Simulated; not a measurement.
# Cs2NaVCl6, a composed functional: a self-consistent calculation at fixed positions

Program: an electronic-structure code (development build), plane waves with its own PAW datasets. The cell is a slab in vacuum. It was generated, and needn't be a real material.

## Input

Lengths are in Å, energies in eV and positions fractional. Keys for the starting density, mixing and convergence are left out.

```yaml
crystal:
  lattice:
    - [7.148507, 0.0, 0.0]
    - [3.653346, -6.137329, 0.0]
    - [0.0, 0.0, 21.40042349]
  atoms:
    - { symbol: Cs, position: [0.462212, 0.489642, 0.52760051] }
    - { symbol: Cs, position: [0.793765, 0.791434, 0.3971884] }
    - { symbol: Na, position: [0.811718, 0.808943, 0.6028116] }
    - { symbol: V, position: [0.138704, 0.121837, 0.46020623] }
    - { symbol: Cl, position: [0.978465, 0.006694, 0.52403557] }
    - { symbol: Cl, position: [0.799444, 0.308319, 0.40728882] }
    - { symbol: Cl, position: [0.295594, 0.285999, 0.39967703] }
    - { symbol: Cl, position: [0.456429, 0.995767, 0.52946555] }
    - { symbol: Cl, position: [0.285546, 0.832685, 0.4002102] }
    - { symbol: Cl, position: [0.996262, 0.453913, 0.52429255] }
kpoints:
  mp_grid: { grid: [3, 3, 1], shift: [0.0, 0.0, 0.0] }
magnetization:
  spin_polarized: false
scf:
  occupations: { method: cold, width: 0.0173 }
  lower_state_search: "off"
hamiltonian:
  pseudopotentials: { kind: paw }
  xc: { exchange: r2scan, correlation: pbesol }
efield:
  axis: 3
  dipole_correction: true
  amplitude: 0.232
basis:
  ecutwfc: 500
```

## Result

- Free energy: -22339.7220 eV per cell, -2233.9722 eV per atom (its zero depends on the PAW datasets)
- Energy extrapolated to zero smearing: -22339.7216 eV per cell
- Valence electrons: 82
- k-points at the start of the run: 5
- Spin: not polarised

Electrons near each atom are the smooth valence density's integral over a sphere (radii in Å: Cs 1.40, Na 1.40, V 1.40, Cl 1.28). The spheres may overlap, only waves up to 11 Å⁻¹ are summed, and the values aren't ionic charges.

| Atom | Electrons |
|---|---|
| Cs 1 | 6.70 |
| Cs 2 | 6.70 |
| Na 3 | 8.16 |
| V 4 | 12.34 |
| Cl 5 | 6.36 |
| Cl 6 | 6.28 |
| Cl 7 | 6.27 |
| Cl 8 | 6.29 |
| Cl 9 | 6.32 |
| Cl 10 | 6.30 |

Long-wave Fourier components of the smooth valence density, as the integral over the cell of the density times exp(-iG·r), in electrons:

| h k l | d, Å | Re | Im |
|---|---|---|---|
| 0 0 1 | 21.400 | -72.8 | -10.4 |
| 0 0 2 | 10.700 | 49.1 | 15.3 |
| 0 0 3 | 7.133 | -21.2 | -12.6 |
| 1 1 0 | 6.212 | -7.60 | -8.56 |
| 1 0 0 | 6.143 | 10.7 | -3.17 |
| 0 1 0 | 6.137 | 11.8 | -2.77 |
| 1 1 1 | 5.966 | -0.60 | 7.02 |
| 1 1 -1 | 5.966 | 12.4 | 11.0 |
| 1 0 1 | 5.904 | -15.7 | 3.60 |
| 1 0 -1 | 5.904 | -3.79 | 4.80 |
| 0 1 1 | 5.899 | -16.4 | 3.07 |
| 0 1 -1 | 5.899 | -4.93 | 5.03 |
| 1 1 2 | 5.372 | 9.55 | -6.50 |
| 1 1 -2 | 5.372 | -12.8 | -13.3 |

This state isn't known to be the ground state.
